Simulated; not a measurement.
# CeOs2Si2, a composed functional: a self-consistent calculation at fixed positions

Program: an electronic-structure code (development build), plane waves with its own PAW datasets. The cell is a known structure type with other elements put in, at an estimated volume. It was generated, and needn't be a real material.

## Input

Lengths are in Å, energies in eV and positions fractional. Keys for the starting density, mixing and convergence are left out.

```yaml
crystal:
  lattice:
    - [0.0, 4.218574, 0.0]
    - [4.218574, 0.0, 0.0]
    - [2.109287, 2.109287, -4.942854]
  atoms:
    - { symbol: Ce, position: [0.0, 0.0, 0.0] }
    - { symbol: Os, position: [0.75, 0.25, 0.5] }
    - { symbol: Os, position: [0.25, 0.75, 0.5] }
    - { symbol: Si, position: [0.375, 0.375, 0.25] }
    - { symbol: Si, position: [0.625, 0.625, 0.75] }
kpoints:
  mp_grid: { grid: [5, 5, 4], shift: [0.0, 0.0, 0.0] }
magnetization:
  spin_polarized: false
scf:
  occupations: { method: fermi_dirac }
  lower_state_search: "off"
hamiltonian:
  pseudopotentials: { kind: paw }
  xc:
    exchange: { pbe: { weight: 1.0, kappa: 0.59, mu: 0.2003 } }
    correlation: { pbe: { weight: 1.0, beta: 0.0371 } }
basis:
  ecutwfc: 420
```

## Result

- Free energy: -30581.2282 eV per cell, -6116.2456 eV per atom (its zero depends on the PAW datasets)
- Energy extrapolated to zero smearing: -30581.1293 eV per cell
- Valence electrons: 52
- k-points at the start of the run: 33
- Spin: not polarised

Electrons near each atom are the smooth valence density's integral over a sphere (radii in Å: Ce 1.40, Os 1.40, Si 1.40). The spheres may overlap, only waves up to 11 Å⁻¹ are summed, and the values aren't ionic charges.

| Atom | Electrons |
|---|---|
| Ce 1 | 9.34 |
| Os 2 | 15.03 |
| Os 3 | 15.03 |
| Si 4 | 3.95 |
| Si 5 | 3.95 |

Long-wave Fourier components of the smooth valence density, as its integral over the cell times exp(-iG·r), in electrons:

| h k l | d, Å | Re | Im |
|---|---|---|---|
| 0 0 1 | 4.943 | -17.6 | 0.00 |
| 0 1 0 | 3.880 | 3.87 | 0.00 |
| 0 1 1 | 3.880 | 3.87 | 0.00 |
| 1 0 0 | 3.880 | 3.87 | 0.00 |
| 1 0 1 | 3.880 | 3.87 | 0.00 |
| 1 1 1 | 2.983 | -11.5 | 0.00 |
| 1 -1 0 | 2.983 | -11.5 | 0.00 |
| 0 1 2 | 2.597 | 4.36 | 0.00 |
| 0 1 -1 | 2.597 | 4.36 | 0.00 |
| 1 0 2 | 2.597 | 4.36 | 0.00 |
| 1 0 -1 | 2.597 | 4.36 | 0.00 |
| 1 1 0 | 2.554 | 18.3 | 0.00 |
| 1 1 2 | 2.554 | 18.3 | 0.00 |
| 1 -1 1 | 2.554 | 18.3 | 0.00 |

This state isn't known to be the ground state.
